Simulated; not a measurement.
# O4Na2Tl2, PBE: a self-consistent calculation at fixed positions

Program: an electronic-structure code (development build), plane waves with its own PAW datasets. The cell is strained, with displaced atoms. It was generated, and needn't be a real material.

## Input

Lengths are in Å, energies in eV and positions fractional. Keys for the starting density, mixing and convergence are left out.

```yaml
crystal:
  lattice:
    - [4.867513, 2.840839, 0.036934]
    - [-1.597996, 2.79839, 0.011897]
    - [1.643057, 0.981367, 5.376505]
  atoms:
    - { symbol: O, position: [0.197798, 0.469448, 0.809986] }
    - { symbol: O, position: [0.797758, 0.965978, 0.732529] }
    - { symbol: O, position: [0.247356, 0.003495, 0.264179] }
    - { symbol: O, position: [0.739504, 0.47669, 0.261702] }
    - { symbol: Na, position: [0.013852, 0.592682, 0.483953] }
    - { symbol: Na, position: [0.486282, 0.03448, 0.499685] }
    - { symbol: Tl, position: [0.012061, 0.99306, 0.970711] }
    - { symbol: Tl, position: [0.475604, 0.491979, 0.002731] }
kpoints:
  mp_grid: { grid: [4, 6, 4], shift: [0.0, 0.5, 0.5] }
magnetization:
  spin_polarized: false
scf:
  occupations: { method: fermi_dirac, width: 0.0466 }
  lower_state_search: "off"
hamiltonian:
  pseudopotentials: { kind: paw }
  xc: pbe
basis:
  ecutwfc: 420
```

## Result

- Free energy: -28125.9899 eV per cell, -3515.7487 eV per atom (its zero depends on the PAW datasets)
- Energy extrapolated to zero smearing: -28125.9899 eV per cell
- Valence electrons: 68
- k-points at the start of the run: 48
- Spin: not polarised

Electrons near each atom are the smooth valence density's integral over a sphere (radii in Å: O 0.95, Na 1.40, Tl 1.40). The spheres may overlap, only waves up to 11 Å⁻¹ are summed, and the values aren't ionic charges.

| Atom | Electrons |
|---|---|
| O 1 | 5.83 |
| O 2 | 5.61 |
| O 3 | 5.63 |
| O 4 | 5.55 |
| Na 5 | 9.02 |
| Na 6 | 8.60 |
| Tl 7 | 11.82 |
| Tl 8 | 11.33 |

Long-wave Fourier components of the smooth valence density, as the integral over the cell of the density times exp(-iG·r), in electrons:

| h k l | d, Å | Re | Im |
|---|---|---|---|
| 0 0 1 | 5.364 | 5.00 | 0.36 |
| 1 0 0 | 5.297 | 3.28 | -3.51 |
| 1 0 1 | 4.644 | 0.04 | 1.41 |
| 1 0 -1 | 3.254 | 0.74 | -6.43 |
| 0 1 0 | 3.222 | 1.01 | 1.57 |
| 1 0 2 | 2.810 | 1.57 | 0.77 |
| 2 0 1 | 2.782 | -1.23 | 1.97 |
| 0 1 1 | 2.771 | -3.64 | -0.59 |
| 1 1 0 | 2.761 | 0.16 | 5.46 |
| 0 1 -1 | 2.753 | -2.53 | -4.43 |
| 1 -1 0 | 2.745 | 1.99 | -5.66 |
| 0 0 2 | 2.682 | 9.06 | 6.58 |
| 1 1 1 | 2.662 | 7.05 | -3.08 |
| 2 0 0 | 2.648 | 9.20 | 0.01 |

This state isn't known to be the ground state.
